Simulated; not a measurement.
# HgC4F5P, a composed functional: a self-consistent calculation at fixed positions

Program: an electronic-structure code (development build), plane waves with its own PAW datasets. The cell is a crystal's, with a point defect. It was generated, and needn't be a real material.

## Input

Lengths are in Å, energies in eV and positions fractional. Keys for the starting density, mixing and convergence are left out.

```yaml
crystal:
  lattice:
    - [5.074718, -0.025461, 0.035752]
    - [-1.76013, 5.719225, 0.011852]
    - [-2.113957, -2.400624, 5.681622]
  atoms:
    - { symbol: Hg, position: [0.01591, 0.014146, 0.001305] }
    - { symbol: C, position: [0.206792, 0.144101, 0.817939] }
    - { symbol: C, position: [0.783883, 0.840204, 0.180599] }
    - { symbol: F, position: [0.389643, 0.012874, 0.728229] }
    - { symbol: P, position: [0.590386, 0.981276, 0.231992] }
    - { symbol: C, position: [0.210107, 0.332097, 0.743463] }
    - { symbol: C, position: [0.804589, 0.676708, 0.278033] }
    - { symbol: F, position: [0.332946, 0.435014, 0.617095] }
    - { symbol: F, position: [0.682773, 0.59187, 0.372525] }
    - { symbol: F, position: [0.017057, 0.463768, 0.78862] }
    - { symbol: F, position: [6.1e-05, 0.550875, 0.242124] }
kpoints:
  mp_grid: { grid: [4, 4, 3], shift: [0.5, 0.5, 0.5] }
magnetization:
  spin_polarized: false
scf:
  occupations: { method: fermi_dirac, width: 0.0773 }
  lower_state_search: "off"
hamiltonian:
  pseudopotentials: { kind: paw }
  xc: { exchange: { rpbe: 0.11, pbe: 0.89 }, correlation: pbesol }
basis:
  ecutwfc: 420
```

## Result

- Free energy: -19635.0246 eV per cell, -1785.0022 eV per atom (its zero depends on the PAW datasets)
- Energy extrapolated to zero smearing: -19635.0043 eV per cell
- Valence electrons: 76
- k-points at the start of the run: 24
- Spin: not polarised

Electrons near each atom are the smooth valence density's integral over a sphere (radii in Å: Hg 1.40, C 1.06, F 0.96, P 1.39). The spheres may overlap, only waves up to 11 Å⁻¹ are summed, and the values aren't ionic charges.

| Atom | Electrons |
|---|---|
| Hg 1 | 18.84 |
| C 2 | 4.41 |
| C 3 | 4.79 |
| F 4 | 6.67 |
| P 5 | 5.11 |
| C 6 | 4.88 |
| C 7 | 6.33 |
| F 8 | 6.81 |
| F 9 | 7.14 |
| F 10 | 6.71 |
| F 11 | 6.75 |

Long-wave Fourier components of the smooth valence density, as its integral over the cell times exp(-iG·r), in electrons:

| h k l | d, Å | Re | Im |
|---|---|---|---|
| 0 0 1 | 5.707 | 11.5 | 2.14 |
| 0 1 0 | 5.268 | 4.08 | 0.21 |
| 0 1 -1 | 4.934 | 5.26 | -5.01 |
| 1 0 -1 | 4.529 | -2.42 | 1.63 |
| 1 0 0 | 4.383 | 18.2 | -4.24 |
| 1 -1 0 | 4.375 | 16.8 | -2.24 |
| 1 -1 -1 | 3.660 | 12.5 | 3.27 |
| 1 -1 1 | 3.310 | 3.10 | -2.00 |
| 0 1 1 | 3.290 | 34.8 | 1.36 |
| 1 1 -1 | 3.245 | 9.41 | -0.96 |
| 1 0 -2 | 3.059 | 13.0 | -3.07 |
| 0 1 -2 | 3.050 | 17.3 | 1.79 |
| 1 0 1 | 2.927 | 37.1 | -4.14 |
| 0 0 2 | 2.853 | -10.7 | 0.35 |

This state isn't known to be the ground state.
